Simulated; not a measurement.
# OBe, PBE: a self-consistent calculation at fixed positions

Program: an electronic-structure code (development build), plane waves with its own PAW datasets. The cell is a known structure type with other elements put in, at an estimated volume. It was generated, and needn't be a real material.

## Input

Lengths are in Å, energies in eV and positions fractional. Keys for the starting density, mixing and convergence are left out.

```yaml
crystal:
  lattice:
    - [0.0, 1.978052, 1.978052]
    - [1.978052, 0.0, 1.978052]
    - [1.978052, 1.978052, 0.0]
  atoms:
    - { symbol: O, position: [0.5, 0.5, 0.5] }
    - { symbol: Be, position: [0.0, 0.0, 0.0] }
kpoints:
  mp_grid: { grid: [8, 8, 8], shift: [0.0, 0.0, 0.0] }
magnetization:
  spin_polarized: false
scf:
  occupations: { method: fermi_dirac, width: 0.0161 }
  lower_state_search: "off"
hamiltonian:
  pseudopotentials: { kind: paw }
  xc: pbe
basis:
  ecutwfc: 420
```

## Result

- Free energy: -661.7634 eV per cell, -330.8817 eV per atom (its zero depends on the PAW datasets)
- Energy extrapolated to zero smearing: -661.7634 eV per cell
- Valence electrons: 8
- k-points at the start of the run: 29
- Spin: not polarised

Electrons near each atom are the smooth valence density's integral over a sphere (radii in Å: O 0.95, Be 1.31). The spheres may overlap, only waves up to 11 Å⁻¹ are summed, and the values aren't ionic charges.

| Atom | Electrons |
|---|---|
| O 1 | 5.72 |
| Be 2 | 2.17 |

Long-wave Fourier components of the smooth valence density, as the integral over the cell of the density times exp(-iG·r), in electrons:

| h k l | d, Å | Re | Im |
|---|---|---|---|
| 0 0 1 | 2.284 | -3.45 | 0.00 |
| 0 1 0 | 2.284 | -3.45 | 0.00 |
| 1 0 0 | 2.284 | -3.45 | 0.00 |
| 1 1 1 | 2.284 | -3.45 | 0.00 |
| 0 1 1 | 1.978 | 2.99 | 0.00 |
| 1 0 1 | 1.978 | 2.99 | 0.00 |
| 1 1 0 | 1.978 | 2.99 | 0.00 |
| 0 1 -1 | 1.399 | 1.44 | 0.00 |
| 1 0 -1 | 1.399 | 1.44 | 0.00 |
| 1 1 2 | 1.399 | 1.44 | 0.00 |
| 1 2 1 | 1.399 | 1.44 | 0.00 |
| 1 -1 0 | 1.399 | 1.44 | 0.00 |
| 2 1 1 | 1.399 | 1.44 | 0.00 |
| 0 1 2 | 1.193 | -0.97 | 0.00 |

This state isn't known to be the ground state.
